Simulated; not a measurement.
# Li4Ga4S8, a composed functional: a self-consistent calculation at fixed positions

Program: an electronic-structure code (development build), plane waves with its own PAW datasets. The cell matches entry 9007841 of the Crystallography Open Database, at 0.995 times its volume per atom.

## Input

Lengths are in Å, energies in eV and positions fractional. Keys for the starting density, mixing and convergence are left out.

```yaml
crystal:
  lattice:
    - [6.50819292, 0.0, 0.0]
    - [0.0, 7.85894994, 0.0]
    - [0.0, 0.0, 6.22765875]
  atoms:
    - { symbol: Li, position: [0.4178, 0.1445, 0.1255] }
    - { symbol: Li, position: [0.5822, 0.8555, 0.6255] }
    - { symbol: Li, position: [0.0822, 0.6445, 0.6255] }
    - { symbol: Li, position: [0.9178, 0.3555, 0.1255] }
    - { symbol: Ga, position: [0.0736, 0.1271, 0.6135] }
    - { symbol: Ga, position: [0.9264, 0.8729, 0.1135] }
    - { symbol: Ga, position: [0.4264, 0.6271, 0.1135] }
    - { symbol: Ga, position: [0.5736, 0.3729, 0.6135] }
    - { symbol: S, position: [0.0951, 0.6351, 0.0065] }
    - { symbol: S, position: [0.9049, 0.3649, 0.5065] }
    - { symbol: S, position: [0.4049, 0.1351, 0.5065] }
    - { symbol: S, position: [0.5951, 0.8649, 0.0065] }
    - { symbol: S, position: [0.0659, 0.1153, 0.9879] }
    - { symbol: S, position: [0.9341, 0.8847, 0.4879] }
    - { symbol: S, position: [0.4341, 0.6153, 0.4879] }
    - { symbol: S, position: [0.5659, 0.3847, 0.9879] }
kpoints:
  mp_grid: { grid: [3, 3, 3], shift: [0.5, 0.0, 0.0] }
magnetization:
  spin_polarized: false
scf:
  occupations: { method: fermi_dirac }
  lower_state_search: "off"
hamiltonian:
  pseudopotentials: { kind: paw }
  xc:
    exchange: { pbe: { weight: 1.0, kappa: 0.65, mu: 0.1153 } }
    correlation: pbesol
basis:
  ecutwfc: 420
```

## Result

- Free energy: -22841.3548 eV per cell, -1427.5847 eV per atom (its zero depends on the PAW datasets)
- Energy extrapolated to zero smearing: -22841.3548 eV per cell
- Valence electrons: 112
- k-points at the start of the run: 8
- Spin: not polarised

Electrons near each atom are the smooth valence density's integral over a sphere (radii in Å: Li 1.40, Ga 1.40, S 1.32). The spheres may overlap, only waves up to 11 Å⁻¹ are summed, and the values aren't ionic charges.

| Atom | Electrons |
|---|---|
| Li 1 | 2.95 |
| Li 2 | 2.95 |
| Li 3 | 2.95 |
| Li 4 | 2.95 |
| Ga 5 | 12.38 |
| Ga 6 | 12.38 |
| Ga 7 | 12.38 |
| Ga 8 | 12.38 |
| S 9 | 5.40 |
| S 10 | 5.40 |
| S 11 | 5.40 |
| S 12 | 5.40 |
| S 13 | 5.41 |
| S 14 | 5.41 |
| S 15 | 5.41 |
| S 16 | 5.41 |

Long-wave Fourier components of the smooth valence density, as its integral over the cell times exp(-iG·r), in electrons:

| h k l | d, Å | Re | Im |
|---|---|---|---|
| 1 1 0 | 5.013 | 25.0 | 0.00 |
| 1 -1 0 | 5.013 | 25.0 | 0.00 |
| 0 1 1 | 4.881 | 16.7 | 20.1 |
| 0 1 -1 | 4.881 | -16.7 | 20.1 |
| 0 2 0 | 3.929 | -3.23 | 0.00 |
| 1 1 1 | 3.905 | 7.04 | 8.73 |
| 1 1 -1 | 3.905 | -7.04 | 8.73 |
| 1 -1 1 | 3.905 | 7.04 | 8.73 |
| 1 -1 -1 | 3.905 | -7.04 | 8.73 |
| 1 2 0 | 3.364 | -32.9 | 0.00 |
| 1 -2 0 | 3.364 | 32.9 | 0.00 |
| 2 0 0 | 3.254 | 39.1 | 0.00 |
| 0 0 2 | 3.114 | 27.7 | -43.1 |
| 2 1 0 | 3.007 | -13.0 | 0.00 |

This state isn't known to be the ground state.
